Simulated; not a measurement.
# Cd2Sn4Se8, r2SCAN: a self-consistent calculation at fixed positions

Program: an electronic-structure code (development build), plane waves with its own PAW datasets. The cell is a known structure type with other elements put in, at an estimated volume. It was generated, and needn't be a real material.

## Input

Lengths are in Å, energies in eV and positions fractional. Keys for the starting density, mixing and convergence are left out.

```yaml
crystal:
  lattice:
    - [0.0, 5.626565, 5.626565]
    - [5.626565, 0.0, 5.626565]
    - [5.626565, 5.626565, 0.0]
  atoms:
    - { symbol: Cd, position: [0.125, 0.125, 0.125] }
    - { symbol: Cd, position: [0.875, 0.875, 0.875] }
    - { symbol: Sn, position: [0.5, 0.5, 0.5] }
    - { symbol: Sn, position: [0.0, 0.5, 0.5] }
    - { symbol: Sn, position: [0.5, 0.5, 0.0] }
    - { symbol: Sn, position: [0.5, 0.0, 0.5] }
    - { symbol: Se, position: [0.2642, 0.2642, 0.2642] }
    - { symbol: Se, position: [0.2926, 0.7358, 0.7358] }
    - { symbol: Se, position: [0.2642, 0.2642, 0.7074] }
    - { symbol: Se, position: [0.7358, 0.2926, 0.7358] }
    - { symbol: Se, position: [0.7074, 0.2642, 0.2642] }
    - { symbol: Se, position: [0.7358, 0.7358, 0.7358] }
    - { symbol: Se, position: [0.2642, 0.7074, 0.2642] }
    - { symbol: Se, position: [0.7358, 0.7358, 0.2926] }
kpoints:
  mp_grid: { grid: [3, 3, 3], shift: [0.0, 0.0, 0.0] }
magnetization:
  spin_polarized: false
scf:
  occupations: { method: fermi_dirac, width: 0.1269 }
  lower_state_search: "off"
hamiltonian:
  pseudopotentials: { kind: paw }
  xc: r2scan
basis:
  ecutwfc: 500
```

## Result

- Free energy: -84519.5961 eV per cell, -6037.1140 eV per atom (its zero depends on the PAW datasets)
- Energy extrapolated to zero smearing: -84519.4165 eV per cell
- Valence electrons: 224
- k-points at the start of the run: 4
- Spin: not polarised

Electrons near each atom are the smooth valence density's integral over a sphere (radii in Å: Cd 1.40, Sn 1.40, Se 1.40). The spheres may overlap, only waves up to 11 Å⁻¹ are summed, and the values aren't ionic charges.

| Atom | Electrons |
|---|---|
| Cd 1 | 18.64 |
| Cd 2 | 18.64 |
| Sn 3 | 12.33 |
| Sn 4 | 12.33 |
| Sn 5 | 12.33 |
| Sn 6 | 12.33 |
| Se 7 | 15.16 |
| Se 8 | 15.16 |
| Se 9 | 15.16 |
| Se 10 | 15.16 |
| Se 11 | 15.16 |
| Se 12 | 15.16 |
| Se 13 | 15.16 |
| Se 14 | 15.16 |

Long-wave Fourier components of the smooth valence density, as its integral over the cell times exp(-iG·r), in electrons:

| h k l | d, Å | Re | Im |
|---|---|---|---|
| 1 1 1 | 6.497 | 14.1 | 0.00 |
| 0 0 1 | 6.497 | -14.1 | 0.00 |
| 0 1 0 | 6.497 | -14.1 | 0.00 |
| 1 0 0 | 6.497 | -14.1 | 0.00 |
| 1 2 1 | 3.979 | -34.4 | 0.00 |
| 2 1 1 | 3.979 | -34.4 | 0.00 |
| 0 1 -1 | 3.979 | 34.4 | 0.00 |
| 1 0 -1 | 3.979 | 34.4 | 0.00 |
| 1 1 2 | 3.979 | -34.4 | 0.00 |
| 1 -1 0 | 3.979 | 34.4 | 0.00 |
| 0 1 2 | 3.393 | -33.9 | 0.00 |
| 0 2 1 | 3.393 | -33.9 | 0.00 |
| 1 0 2 | 3.393 | -33.9 | 0.00 |
| 1 2 2 | 3.393 | -33.9 | 0.00 |

This state isn't known to be the ground state.
